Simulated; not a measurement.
# Si2HoCr2, a composed functional: a self-consistent calculation at fixed positions

Program: an electronic-structure code (development build), plane waves with its own PAW datasets. The cell is strained, with displaced atoms. It was generated, and needn't be a real material.

## Input

Lengths are in Å, energies in eV and positions fractional. Keys for the starting density, mixing and convergence are left out.

```yaml
crystal:
  lattice:
    - [0.02032, 3.938395, 0.004219]
    - [3.92397, 0.02032, 0.003654]
    - [1.967168, 1.973611, -5.367173]
  atoms:
    - { symbol: Si, position: [0.444602, 0.440794, 0.165725] }
    - { symbol: Si, position: [0.597248, 0.548524, 0.79428] }
    - { symbol: Ho, position: [0.954168, 0.95736, 0.021215] }
    - { symbol: Cr, position: [0.718937, 0.301137, 0.467601] }
    - { symbol: Cr, position: [0.235932, 0.71114, 0.456171] }
kpoints:
  mp_grid: { grid: [5, 5, 4], shift: [0.5, 0.5, 0.0] }
magnetization:
  spin_polarized: false
scf:
  occupations: { method: fermi_dirac }
  lower_state_search: "off"
hamiltonian:
  pseudopotentials: { kind: paw }
  xc: { exchange: { rpbe: 0.11, b88: 0.89 }, correlation: pbesol }
basis:
  ecutwfc: 420
```

## Result

- Free energy: -19416.6844 eV per cell, -3883.3369 eV per atom (its zero depends on the PAW datasets)
- Energy extrapolated to zero smearing: -19416.3275 eV per cell
- Valence electrons: 57
- k-points at the start of the run: 51
- Spin: not polarised

Electrons near each atom are the smooth valence density's integral over a sphere (radii in Å: Si 1.40, Ho 1.40, Cr 1.40). The spheres may overlap, only waves up to 11 Å⁻¹ are summed, and the values aren't ionic charges.

| Atom | Electrons |
|---|---|
| Si 1 | 4.15 |
| Si 2 | 3.80 |
| Ho 3 | 19.14 |
| Cr 4 | 13.50 |
| Cr 5 | 13.48 |

Long-wave Fourier components of the smooth valence density, as its integral over the cell times exp(-iG·r), in electrons:

| h k l | d, Å | Re | Im |
|---|---|---|---|
| 0 0 1 | 5.371 | -3.77 | -7.93 |
| 1 0 0 | 3.700 | 10.5 | 4.68 |
| 1 0 1 | 3.695 | 12.8 | 2.58 |
| 0 1 0 | 3.688 | 5.48 | 4.22 |
| 0 1 1 | 3.683 | 19.5 | 3.07 |
| 1 1 1 | 2.794 | -2.73 | -0.49 |
| 1 -1 0 | 2.765 | -1.92 | -3.07 |
| 0 0 2 | 2.686 | 26.3 | 4.41 |
| 1 0 -1 | 2.652 | 12.9 | 4.86 |
| 0 1 -1 | 2.647 | 15.3 | 3.65 |
| 1 0 2 | 2.647 | 13.0 | 0.46 |
| 0 1 2 | 2.643 | 7.42 | -2.41 |
| 1 1 0 | 2.482 | 26.4 | 7.70 |
| 1 1 2 | 2.476 | 24.1 | 11.8 |

This state isn't known to be the ground state.
